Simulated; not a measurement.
# As2Zn2, r2SCAN: a self-consistent calculation at fixed positions

Program: an electronic-structure code (development build), plane waves with its own PAW datasets. The cell is a known structure type with other elements put in, then strained and with its atoms displaced. It was generated, and needn't be a real material.

## Input

Lengths are in Å, energies in eV and positions fractional. Keys for the starting density, mixing and convergence are left out.

```yaml
crystal:
  lattice:
    - [-0.031453, 3.521805, 3.478101]
    - [3.534355, -0.049208, 3.495857]
    - [3.407491, 3.412696, 0.077656]
  atoms:
    - { symbol: As, position: [0.015094, 0.066524, 0.948462] }
    - { symbol: As, position: [0.239716, 0.256203, 0.29816] }
    - { symbol: Zn, position: [0.477934, 0.466374, 0.546242] }
    - { symbol: Zn, position: [0.752753, 0.727321, 0.725977] }
kpoints:
  mp_grid: { grid: [5, 5, 5], shift: [0.0, 0.5, 0.5] }
magnetization:
  spin_polarized: false
scf:
  occupations: { method: fermi_dirac }
  lower_state_search: "off"
hamiltonian:
  pseudopotentials: { kind: paw }
  xc: r2scan
basis:
  ecutwfc: 500
```

## Result

- Free energy: -16378.4424 eV per cell, -4094.6106 eV per atom (its zero depends on the PAW datasets)
- Energy extrapolated to zero smearing: -16378.4040 eV per cell
- Valence electrons: 54
- k-points at the start of the run: 63
- Spin: not polarised

Electrons near each atom are the smooth valence density's integral over a sphere (radii in Å: As 1.40, Zn 1.40). The spheres may overlap, only waves up to 11 Å⁻¹ are summed, and the values aren't ionic charges.

| Atom | Electrons |
|---|---|
| As 1 | 13.82 |
| As 2 | 13.81 |
| Zn 3 | 10.96 |
| Zn 4 | 10.96 |

Long-wave Fourier components of the smooth valence density, as its integral over the cell times exp(-iG·r), in electrons:

| h k l | d, Å | Re | Im |
|---|---|---|---|
| 0 1 0 | 4.086 | -0.51 | -9.05 |
| 1 0 0 | 4.058 | 3.08 | -4.55 |
| 1 1 1 | 4.011 | 7.75 | -0.73 |
| 0 0 1 | 3.893 | -3.00 | 4.73 |
| 1 0 1 | 3.489 | 0.01 | 2.51 |
| 0 1 1 | 3.483 | 0.95 | -0.71 |
| 1 1 0 | 3.447 | -1.88 | -3.68 |
| 1 -1 0 | 2.523 | 32.1 | 1.93 |
| 1 2 1 | 2.485 | 29.4 | -2.57 |
| 2 1 1 | 2.475 | 31.3 | -0.86 |
| 0 1 -1 | 2.430 | 28.4 | -0.04 |
| 1 0 -1 | 2.416 | 29.7 | 1.43 |
| 1 1 2 | 2.410 | 29.4 | -2.15 |
| 0 2 1 | 2.139 | 5.63 | -3.65 |

This state isn't known to be the ground state.
